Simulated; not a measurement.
# Ce2, a composed functional: a self-consistent calculation at fixed positions

Program: an electronic-structure code (development build), plane waves with its own PAW datasets. The system is an isolated atom, molecule or cluster in a periodic box.

## Input

Lengths are in Å, energies in eV and positions fractional. Keys for the starting density, mixing and convergence are left out.

```yaml
crystal:
  lattice:
    - [11.85543, 0.0, 0.0]
    - [0.0, 14.72776, 0.0]
    - [0.0, 0.0, 11.662232]
  atoms:
    - { symbol: Ce, position: [0.11436, 0.94282, 0.46476] }
    - { symbol: Ce, position: [0.156857, 0.689923, 0.471525] }
kpoints:
  mp_grid: { grid: [1, 1, 1], shift: [0.0, 0.0, 0.0] }
magnetization:
  spin_polarized: false
scf:
  occupations: { method: fermi_dirac }
  lower_state_search: standard
hamiltonian:
  pseudopotentials: { kind: paw }
  xc: { exchange: r2scan, correlation: pbesol }
basis:
  ecutwfc: 500
```

## Result

- Free energy: -13190.5262 eV per cell, -6595.2631 eV per atom (its zero depends on the PAW datasets)
- Energy extrapolated to zero smearing: -13190.0593 eV per cell
- Valence electrons: 24
- k-points at the start of the run: 1
- Spin: not polarised

Electrons near each atom are the smooth valence density's integral over a sphere (radii in Å: Ce 1.40). The spheres may overlap, only waves up to 11 Å⁻¹ are summed, and the values aren't ionic charges.

| Atom | Electrons |
|---|---|
| Ce 1 | 9.29 |
| Ce 2 | 9.29 |

Long-wave Fourier components of the smooth valence density, as its integral over the cell times exp(-iG·r), in electrons:

| h k l | d, Å | Re | Im |
|---|---|---|---|
| 0 1 0 | 14.728 | 6.53 | 14.7 |
| 1 0 0 | 11.855 | 14.5 | -16.5 |
| 0 0 1 | 11.662 | -21.7 | -4.40 |
| 1 1 0 | 9.235 | 16.1 | 5.00 |
| 1 -1 0 | 9.235 | -5.38 | -11.6 |
| 0 1 1 | 9.143 | -3.27 | -14.8 |
| 0 1 -1 | 9.143 | -8.43 | -11.9 |
| 1 0 1 | 8.314 | -16.1 | 12.3 |
| 1 0 -1 | 8.314 | -10.1 | 17.7 |
| 0 2 0 | 7.364 | -0.25 | 0.28 |
| 1 1 1 | 7.240 | -13.9 | -7.64 |
| 1 1 -1 | 7.240 | -15.3 | -1.56 |
| 1 -1 1 | 7.240 | 2.68 | 11.2 |
| 1 -1 -1 | 7.240 | 7.22 | 9.79 |

This state isn't known to be the ground state.
